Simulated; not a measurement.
# InNHo5Sn6, r2SCAN: a self-consistent calculation at fixed positions

Program: an electronic-structure code (development build), plane waves with its own PAW datasets. The cell is a stack of two films. It was generated, and needn't be a real material.

## Input

Lengths are in Å, energies in eV and positions fractional. Keys for the starting density, mixing and convergence are left out.

```yaml
crystal:
  lattice:
    - [4.801817, -0.074871, 0.058545]
    - [-0.074871, 4.787174, 0.031412]
    - [0.17946, 0.096288, 14.894045]
  atoms:
    - { symbol: In, position: [0.743369, 0.18766, 0.091012] }
    - { symbol: "N", position: [0.213609, 0.734555, 0.265469] }
    - { symbol: Ho, position: [0.24378, 0.709841, 0.090388] }
    - { symbol: Ho, position: [0.672004, 0.664638, 0.265233] }
    - { symbol: Ho, position: [0.223335, 0.202343, 0.267699] }
    - { symbol: Ho, position: [0.970439, 0.680107, 0.456324] }
    - { symbol: Ho, position: [0.931431, 0.696012, 0.760436] }
    - { symbol: Sn, position: [0.919559, 0.163608, 0.604809] }
    - { symbol: Sn, position: [0.9314, 0.191623, 0.92159] }
    - { symbol: Sn, position: [0.389645, 0.692897, 0.607505] }
    - { symbol: Sn, position: [0.484817, 0.689829, 0.911218] }
    - { symbol: Sn, position: [0.409447, 0.122479, 0.439404] }
    - { symbol: Sn, position: [0.503381, 0.184159, 0.753831] }
kpoints:
  mp_grid: { grid: [4, 4, 2], shift: [0.0, 0.5, 0.5] }
magnetization:
  spin_polarized: false
scf:
  occupations: { method: fermi_dirac }
  lower_state_search: standard
hamiltonian:
  pseudopotentials: { kind: paw }
  xc: r2scan
basis:
  ecutwfc: 500
```

## Result

- Free energy: -98873.7791 eV per cell, -7605.6753 eV per atom (its zero depends on the PAW datasets)
- Energy extrapolated to zero smearing: -98872.8473 eV per cell
- Valence electrons: 207
- k-points at the start of the run: 16
- Spin: not polarised

Electrons near each atom are the smooth valence density's integral over a sphere (radii in Å: In 1.40, N 1.02, Ho 1.40, Sn 1.40). The spheres may overlap, only waves up to 11 Å⁻¹ are summed, and the values aren't ionic charges.

| Atom | Electrons |
|---|---|
| In 1 | 11.55 |
| N 2 | 4.81 |
| Ho 3 | 18.88 |
| Ho 4 | 19.01 |
| Ho 5 | 19.07 |
| Ho 6 | 18.92 |
| Ho 7 | 18.93 |
| Sn 8 | 12.24 |
| Sn 9 | 12.22 |
| Sn 10 | 12.23 |
| Sn 11 | 12.25 |
| Sn 12 | 12.32 |
| Sn 13 | 12.23 |

Long-wave Fourier components of the smooth valence density, as its integral over the cell times exp(-iG·r), in electrons:

| h k l | d, Å | Re | Im |
|---|---|---|---|
| 0 0 1 | 14.890 | -5.35 | -9.63 |
| 0 0 2 | 7.445 | -17.0 | -0.11 |
| 0 0 3 | 4.963 | -3.42 | 1.22 |
| 1 0 0 | 4.799 | 8.29 | -6.55 |
| 0 1 0 | 4.785 | -3.40 | 24.7 |
| 1 0 1 | 4.601 | -26.5 | 9.44 |
| 0 1 1 | 4.574 | -1.46 | 0.82 |
| 0 1 -1 | 4.538 | -2.57 | -4.62 |
| 1 0 -1 | 4.535 | 11.0 | -4.65 |
| 1 0 2 | 4.080 | 0.98 | -3.44 |
| 0 1 2 | 4.051 | 7.35 | -0.56 |
| 0 1 -2 | 4.001 | 2.99 | 1.70 |
| 1 0 -2 | 3.989 | 15.1 | -4.25 |
| 0 0 4 | 3.722 | 21.3 | -6.29 |

This state isn't known to be the ground state.
